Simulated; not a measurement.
# NdO6C3H3Ga, PBE: a self-consistent calculation at fixed positions

Program: an electronic-structure code (development build), plane waves with its own PAW datasets. The cell is a crystal's, with a point defect. It was generated, and needn't be a real material.

## Input

Lengths are in Å, energies in eV and positions fractional. Keys for the starting density, mixing and convergence are left out.

```yaml
crystal:
  lattice:
    - [5.594931, 3.243472, 1.403546]
    - [-5.579285, 3.200267, 1.439897]
    - [-0.029593, -6.45076, 1.437568]
  atoms:
    - { symbol: Nd, position: [0.793717, 0.788856, 0.800445] }
    - { symbol: O, position: [0.208528, 0.204116, 0.454375] }
    - { symbol: O, position: [0.461702, 0.206933, 0.221407] }
    - { symbol: O, position: [0.204324, 0.456368, 0.195268] }
    - { symbol: O, position: [0.89911, 0.502837, 0.894177] }
    - { symbol: O, position: [0.934262, 0.932452, 0.541552] }
    - { symbol: O, position: [0.506737, 0.917428, 0.913037] }
    - { symbol: C, position: [0.193069, 0.644902, 0.194575] }
    - { symbol: C, position: [0.196269, 0.200613, 0.662343] }
    - { symbol: C, position: [0.643181, 0.187758, 0.188575] }
    - { symbol: H, position: [0.427349, 0.939107, 0.43674] }
    - { symbol: H, position: [0.426885, 0.434573, 0.957644] }
    - { symbol: H, position: [0.932853, 0.407473, 0.406922] }
    - { symbol: Ga, position: [0.806998, 0.549739, 0.169538] }
kpoints:
  mp_grid: { grid: [5, 5, 5], shift: [0.5, 0.0, 0.5] }
magnetization:
  spin_polarized: false
scf:
  occupations: { method: fermi_dirac }
  lower_state_search: "off"
hamiltonian:
  pseudopotentials: { kind: paw }
  xc: pbe
basis:
  ecutwfc: 420
```

## Result

- Free energy: -15315.4635 eV per cell, -1093.9617 eV per atom (its zero depends on the PAW datasets)
- Energy extrapolated to zero smearing: -15315.0968 eV per cell
- Valence electrons: 78
- k-points at the start of the run: 63
- Spin: not polarised

Electrons near each atom are the smooth valence density's integral over a sphere (radii in Å: Nd 1.40, O 0.95, C 1.06, H 0.66, Ga 1.40). The spheres may overlap, only waves up to 11 Å⁻¹ are summed, and the values aren't ionic charges.

| Atom | Electrons |
|---|---|
| Nd 1 | 11.36 |
| O 2 | 5.73 |
| O 3 | 5.82 |
| O 4 | 5.90 |
| O 5 | 5.76 |
| O 6 | 5.90 |
| O 7 | 5.84 |
| C 8 | 4.90 |
| C 9 | 4.79 |
| C 10 | 5.02 |
| H 11 | 0.78 |
| H 12 | 0.83 |
| H 13 | 0.83 |
| Ga 14 | 12.25 |

Long-wave Fourier components of the smooth valence density, as its integral over the cell times exp(-iG·r), in electrons:

| h k l | d, Å | Re | Im |
|---|---|---|---|
| 1 0 -1 | 5.604 | 2.09 | 8.07 |
| 1 -1 0 | 5.587 | 7.96 | -12.1 |
| 0 1 -1 | 5.566 | 0.72 | -6.90 |
| 0 0 1 | 3.919 | 8.74 | -8.13 |
| 0 1 0 | 3.918 | -6.28 | 1.60 |
| 1 0 0 | 3.906 | 6.81 | 8.74 |
| 2 -1 -1 | 3.236 | 1.72 | 6.84 |
| 1 1 -2 | 3.224 | 2.58 | -0.98 |
| 1 -1 -1 | 3.222 | -6.19 | -13.7 |
| 1 -2 1 | 3.215 | -1.09 | 3.77 |
| 1 1 -1 | 3.200 | -11.8 | 0.29 |
| 1 -1 1 | 3.195 | -21.7 | 5.85 |
| 2 0 -2 | 2.802 | 14.4 | -8.59 |
| 2 -2 0 | 2.793 | 7.16 | 0.57 |

This state isn't known to be the ground state.
